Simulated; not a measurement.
# KMgF3, BLYP: a self-consistent calculation at fixed positions

Program: an electronic-structure code (development build), plane waves with its own PAW datasets. The cell is a known structure type with other elements put in, at an estimated volume, with no exact symmetry. It was generated, and needn't be a real material.

## Input

Lengths are in Å, energies in eV and positions fractional. Keys for the starting density, mixing and convergence are left out.

```yaml
crystal:
  lattice:
    - [3.98558045, 0.00014122, -0.00381899]
    - [0.00014122, 3.98620143, -0.00051781]
    - [-0.00381899, -0.00051781, 3.9780146]
  atoms:
    - { symbol: K, position: [0.503632, 0.453132, 0.530447] }
    - { symbol: Mg, position: [0.99498, 0.94457, 0.967113] }
    - { symbol: F, position: [0.458793, 0.995879, 0.017265] }
    - { symbol: F, position: [0.97523, 0.461898, 0.990063] }
    - { symbol: F, position: [0.981873, 0.988234, 0.5096] }
kpoints:
  mp_grid: { grid: [5, 5, 5], shift: [0.5, 0.5, 0.0] }
magnetization:
  spin_polarized: false
scf:
  occupations: { method: methfessel_paxton, width: 0.0141 }
  lower_state_search: "off"
hamiltonian:
  pseudopotentials: { kind: paw }
  xc: blyp
basis:
  ecutwfc: 420
```

## Result

- Free energy: -5911.0118 eV per cell, -1182.2024 eV per atom (its zero depends on the PAW datasets)
- Energy extrapolated to zero smearing: -5911.0118 eV per cell
- Valence electrons: 40
- k-points at the start of the run: 63
- Spin: not polarised

Electrons near each atom are the smooth valence density's integral over a sphere (radii in Å: K 1.40, Mg 1.40, F 0.96). The spheres may overlap, only waves up to 11 Å⁻¹ are summed, and the values aren't ionic charges.

| Atom | Electrons |
|---|---|
| K 1 | 7.88 |
| Mg 2 | 10.13 |
| F 3 | 6.77 |
| F 4 | 6.76 |
| F 5 | 6.77 |

Long-wave Fourier components of the smooth valence density, as its integral over the cell times exp(-iG·r), in electrons:

| h k l | d, Å | Re | Im |
|---|---|---|---|
| 0 1 0 | 3.986 | 7.78 | 0.01 |
| 1 0 0 | 3.986 | 7.91 | 0.45 |
| 0 0 1 | 3.978 | 7.73 | 2.90 |
| 1 1 0 | 2.818 | 6.17 | 1.26 |
| 1 -1 0 | 2.818 | 5.89 | -4.24 |
| 1 0 -1 | 2.818 | 6.55 | -2.80 |
| 0 1 -1 | 2.816 | 5.76 | 2.24 |
| 0 1 1 | 2.815 | 5.46 | 2.04 |
| 1 0 1 | 2.813 | 5.92 | 0.69 |
| 1 1 -1 | 2.301 | -10.3 | -5.03 |
| 1 -1 -1 | 2.301 | -11.8 | -4.06 |
| 1 -1 1 | 2.298 | -10.8 | 0.73 |
| 1 1 1 | 2.298 | -11.8 | -0.25 |
| 0 2 0 | 1.993 | 18.4 | 7.97 |

This state isn't known to be the ground state.
